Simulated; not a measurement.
# Tb4Bi4, a composed functional: a self-consistent calculation at fixed positions

Program: an electronic-structure code (development build), plane waves with its own PAW datasets. The cell is strained, with displaced atoms. It was generated, and needn't be a real material.

## Input

Lengths are in Å, energies in eV and positions fractional. Keys for the starting density, mixing and convergence are left out.

```yaml
crystal:
  lattice:
    - [-3.272947, 6.174413, 3.122391]
    - [3.01885, -3.251384, 6.31904]
    - [2.99821, 3.006019, -0.112362]
  atoms:
    - { symbol: Tb, position: [0.027211, 0.992101, 0.969113] }
    - { symbol: Tb, position: [0.003311, 0.513227, 0.470608] }
    - { symbol: Tb, position: [0.500821, 0.760131, 0.731604] }
    - { symbol: Tb, position: [0.490749, 0.261108, 0.245498] }
    - { symbol: Bi, position: [0.266163, 0.37247, 0.878704] }
    - { symbol: Bi, position: [0.244746, 0.8792, 0.390013] }
    - { symbol: Bi, position: [0.766051, 0.113163, 0.600302] }
    - { symbol: Bi, position: [0.775637, 0.614458, 0.145843] }
kpoints:
  mp_grid: { grid: [3, 3, 5], shift: [0.5, 0.5, 0.0] }
magnetization:
  spin_polarized: false
scf:
  occupations: { method: fermi_dirac }
  lower_state_search: standard
hamiltonian:
  pseudopotentials: { kind: paw }
  xc: { exchange: r2scan, correlation: pbesol }
basis:
  ecutwfc: 500
```

## Result

- Free energy: -89562.0861 eV per cell, -11195.2608 eV per atom (its zero depends on the PAW datasets)
- Valence electrons: 136
- Spin: not polarised

Electrons near each atom are the smooth valence density's integral over a sphere (radii in Å: Tb 1.40, Bi 1.40). The spheres may overlap, only waves up to 11 Å⁻¹ are summed, and the values aren't ionic charges.

| Atom | Electrons |
|---|---|
| Tb 1 | 16.83 |
| Tb 2 | 16.83 |
| Tb 3 | 16.73 |
| Tb 4 | 16.78 |
| Bi 5 | 13.20 |
| Bi 6 | 13.27 |
| Bi 7 | 13.08 |
| Bi 8 | 13.21 |

Long-wave Fourier components of the smooth valence density, as its integral over the cell times exp(-iG·r), in electrons:

| h k l | d, Å | Re | Im |
|---|---|---|---|
| 0 1 0 | 7.605 | 0.39 | 1.96 |
| 1 0 0 | 7.290 | 2.38 | -4.31 |
| 1 -1 0 | 5.767 | 1.75 | -6.41 |
| 1 1 0 | 4.870 | -0.66 | 1.10 |
| 0 0 1 | 4.103 | -3.86 | -1.55 |
| 1 0 1 | 4.043 | 2.23 | -5.18 |
| 0 2 0 | 3.802 | 3.02 | 2.93 |
| 1 -1 1 | 3.714 | -1.95 | -0.93 |
| 2 0 0 | 3.645 | 14.2 | 2.72 |
| 1 -2 0 | 3.630 | 14.0 | 8.19 |
| 0 1 1 | 3.612 | -3.21 | 4.17 |
| 0 1 -1 | 3.609 | 13.5 | -11.1 |
| 2 -1 0 | 3.525 | -4.39 | -8.54 |
| 1 1 1 | 3.441 | 14.6 | 5.45 |

This state isn't known to be the ground state.
